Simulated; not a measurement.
# Cr2Mn4F8, a composed functional: a self-consistent calculation at fixed positions

Program: an electronic-structure code (development build), plane waves with its own PAW datasets. The cell is a known structure type with other elements put in, at an estimated volume. It was generated, and needn't be a real material.

## Input

Lengths are in Å, energies in eV and positions fractional. Keys for the starting density, mixing and convergence are left out.

```yaml
crystal:
  lattice:
    - [0.0, 4.16696581, 4.16696581]
    - [4.16696581, 0.0, 4.16696581]
    - [4.16696581, 4.16696581, 0.0]
  atoms:
    - { symbol: Cr, position: [0.125, 0.125, 0.125] }
    - { symbol: Cr, position: [0.875, 0.875, 0.875] }
    - { symbol: Mn, position: [0.5, 0.5, 0.5] }
    - { symbol: Mn, position: [0.0, 0.5, 0.5] }
    - { symbol: Mn, position: [0.5, 0.5, 0.0] }
    - { symbol: Mn, position: [0.5, 0.0, 0.5] }
    - { symbol: F, position: [0.2654, 0.2654, 0.2654] }
    - { symbol: F, position: [0.2962, 0.7346, 0.7346] }
    - { symbol: F, position: [0.2654, 0.2654, 0.7038] }
    - { symbol: F, position: [0.7346, 0.2962, 0.7346] }
    - { symbol: F, position: [0.7038, 0.2654, 0.2654] }
    - { symbol: F, position: [0.7346, 0.7346, 0.7346] }
    - { symbol: F, position: [0.2654, 0.7038, 0.2654] }
    - { symbol: F, position: [0.7346, 0.7346, 0.2962] }
kpoints:
  mp_grid: { grid: [4, 4, 4], shift: [0.0, 0.0, 0.0] }
magnetization:
  spin_polarized: false
scf:
  occupations: { method: fermi_dirac }
  lower_state_search: "off"
hamiltonian:
  pseudopotentials: { kind: paw }
  xc: { exchange: { slater: 0.57, b88: 0.43 }, correlation: lyp }
basis:
  ecutwfc: 420
```

## Result

- Free energy: -28443.0047 eV per cell, -2031.6432 eV per atom (its zero depends on the PAW datasets)
- Energy extrapolated to zero smearing: -28442.4612 eV per cell
- Valence electrons: 144
- k-points at the start of the run: 8
- Spin: not polarised

Electrons near each atom are the smooth valence density's integral over a sphere (radii in Å: Cr 1.40, Mn 1.40, F 0.96). The spheres may overlap, only waves up to 11 Å⁻¹ are summed, and the values aren't ionic charges.

| Atom | Electrons |
|---|---|
| Cr 1 | 13.39 |
| Cr 2 | 13.39 |
| Mn 3 | 15.39 |
| Mn 4 | 15.39 |
| Mn 5 | 15.39 |
| Mn 6 | 15.39 |
| F 7 | 6.79 |
| F 8 | 6.79 |
| F 9 | 6.79 |
| F 10 | 6.79 |
| F 11 | 6.79 |
| F 12 | 6.79 |
| F 13 | 6.79 |
| F 14 | 6.79 |

Long-wave Fourier components of the smooth valence density, as its integral over the cell times exp(-iG·r), in electrons:

| h k l | d, Å | Re | Im |
|---|---|---|---|
| 0 0 1 | 4.812 | -16.1 | 0.00 |
| 0 1 0 | 4.812 | -16.1 | 0.00 |
| 1 0 0 | 4.812 | -16.1 | 0.00 |
| 1 1 1 | 4.812 | 16.1 | 0.00 |
| 0 1 -1 | 2.946 | 20.1 | 0.00 |
| 1 0 -1 | 2.946 | 20.1 | 0.00 |
| 1 1 2 | 2.946 | -20.1 | 0.00 |
| 1 2 1 | 2.946 | -20.1 | 0.00 |
| 1 -1 0 | 2.946 | 20.1 | 0.00 |
| 2 1 1 | 2.946 | -20.1 | 0.00 |
| 0 1 2 | 2.513 | -28.3 | 0.00 |
| 0 2 1 | 2.513 | -28.3 | 0.00 |
| 1 0 2 | 2.513 | -28.3 | 0.00 |
| 1 1 -1 | 2.513 | 28.3 | 0.00 |

This state isn't known to be the ground state.
